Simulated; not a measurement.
# Tb2Pt4, a composed functional: a self-consistent calculation at fixed positions

Program: an electronic-structure code (development build), plane waves with its own PAW datasets. The cell is a known structure type with other elements put in, at an estimated volume. It was generated, and needn't be a real material.

## Input

Lengths are in Å, energies in eV and positions fractional. Keys for the starting density, mixing and convergence are left out.

```yaml
crystal:
  lattice:
    - [0.0, 4.212534, 4.212534]
    - [4.212534, 0.0, 4.212534]
    - [4.212534, 4.212534, 0.0]
  atoms:
    - { symbol: Tb, position: [0.0, 0.0, 0.0] }
    - { symbol: Tb, position: [0.25, 0.25, 0.25] }
    - { symbol: Pt, position: [0.625, 0.625, 0.625] }
    - { symbol: Pt, position: [0.125, 0.625, 0.625] }
    - { symbol: Pt, position: [0.625, 0.625, 0.125] }
    - { symbol: Pt, position: [0.625, 0.125, 0.625] }
kpoints:
  mp_grid: { grid: [4, 4, 4], shift: [0.0, 0.0, 0.0] }
magnetization:
  spin_polarized: false
scf:
  occupations: { method: fermi_dirac }
  lower_state_search: standard
hamiltonian:
  pseudopotentials: { kind: paw }
  xc: { exchange: r2scan, correlation: pbesol }
basis:
  ecutwfc: 500
```

## Result

- Free energy: -70130.5209 eV per cell, -11688.4201 eV per atom (its zero depends on the PAW datasets)
- Energy extrapolated to zero smearing: -70130.3243 eV per cell
- Valence electrons: 110
- k-points at the start of the run: 36 (the crystal's symmetry wasn't imposed)
- Spin: not polarised

Electrons near each atom are the smooth valence density's integral over a sphere (radii in Å: Tb 1.40, Pt 1.40). The spheres may overlap, only waves up to 11 Å⁻¹ are summed, and the values aren't ionic charges.

| Atom | Electrons |
|---|---|
| Tb 1 | 16.59 |
| Tb 2 | 16.59 |
| Pt 3 | 16.74 |
| Pt 4 | 16.74 |
| Pt 5 | 16.74 |
| Pt 6 | 16.74 |

Long-wave Fourier components of the smooth valence density, as its integral over the cell times exp(-iG·r), in electrons:

| h k l | d, Å | Re | Im |
|---|---|---|---|
| 0 0 1 | 4.864 | -5.84 | 5.84 |
| 0 1 0 | 4.864 | -5.84 | 5.84 |
| 1 0 0 | 4.864 | -5.84 | 5.84 |
| 1 1 1 | 4.864 | -5.84 | -5.84 |
| 1 2 1 | 2.979 | 22.9 | 0.00 |
| 2 1 1 | 2.979 | 22.9 | 0.00 |
| 0 1 -1 | 2.979 | 22.9 | 0.00 |
| 1 0 -1 | 2.979 | 22.9 | 0.00 |
| 1 1 2 | 2.979 | 22.9 | 0.00 |
| 1 -1 0 | 2.979 | 22.9 | 0.00 |
| 0 1 2 | 2.540 | 23.0 | 23.0 |
| 0 2 1 | 2.540 | 23.0 | 23.0 |
| 1 0 2 | 2.540 | 23.0 | 23.0 |
| 1 1 -1 | 2.540 | 23.0 | -23.0 |

This state isn't known to be the ground state.
